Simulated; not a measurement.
# MnSi2, PBE: a self-consistent calculation at fixed positions

Program: an electronic-structure code (development build), plane waves with its own PAW datasets. The cell is a known structure type with other elements put in, at an estimated volume. It was generated, and needn't be a real material.

## Input

Lengths are in Å, energies in eV and positions fractional. Keys for the starting density, mixing and convergence are left out.

```yaml
crystal:
  lattice:
    - [3.638475, 0.0, 0.0]
    - [-1.819237, 3.151013, 0.0]
    - [0.0, 0.0, 3.674775]
  atoms:
    - { symbol: Mn, position: [0.0, 0.0, 0.0] }
    - { symbol: Si, position: [0.33333, 0.66667, 0.5] }
    - { symbol: Si, position: [0.66666, 0.33333, 0.5] }
kpoints:
  mp_grid: { grid: [6, 6, 5], shift: [0.0, 0.0, 0.5] }
magnetization:
  spin_polarized: false
scf:
  occupations: { method: fermi_dirac }
  lower_state_search: "off"
hamiltonian:
  pseudopotentials: { kind: paw }
  xc: pbe
basis:
  ecutwfc: 420
```

## Result

- Free energy: -5167.1403 eV per cell, -1722.3801 eV per atom (its zero depends on the PAW datasets)
- Energy extrapolated to zero smearing: -5167.0277 eV per cell
- Valence electrons: 23
- k-points at the start of the run: 21
- Spin: not polarised

Electrons near each atom are the smooth valence density's integral over a sphere (radii in Å: Mn 1.40, Si 1.40). The spheres may overlap, only waves up to 11 Å⁻¹ are summed, and the values aren't ionic charges.

| Atom | Electrons |
|---|---|
| Mn 1 | 14.32 |
| Si 2 | 4.18 |
| Si 3 | 4.18 |

Long-wave Fourier components of the smooth valence density, as its integral over the cell times exp(-iG·r), in electrons:

| h k l | d, Å | Re | Im |
|---|---|---|---|
| 0 0 1 | 3.675 | 8.10 | 0.00 |
| 0 1 0 | 3.151 | 9.48 | 0.00 |
| 1 -1 0 | 3.151 | 9.48 | 0.00 |
| 1 0 0 | 3.151 | 9.48 | 0.00 |
| 0 1 1 | 2.392 | 9.30 | 0.00 |
| 0 1 -1 | 2.392 | 9.30 | 0.00 |
| 1 -1 1 | 2.392 | 9.30 | 0.00 |
| 1 -1 -1 | 2.392 | 9.30 | 0.00 |
| 1 0 1 | 2.392 | 9.30 | 0.00 |
| 1 0 -1 | 2.392 | 9.30 | 0.00 |
| 0 0 2 | 1.837 | 6.88 | 0.00 |
| 1 1 0 | 1.819 | 6.51 | 0.00 |
| 1 -2 0 | 1.819 | 6.51 | 0.00 |
| 2 -1 0 | 1.819 | 6.51 | 0.00 |

This state isn't known to be the ground state.
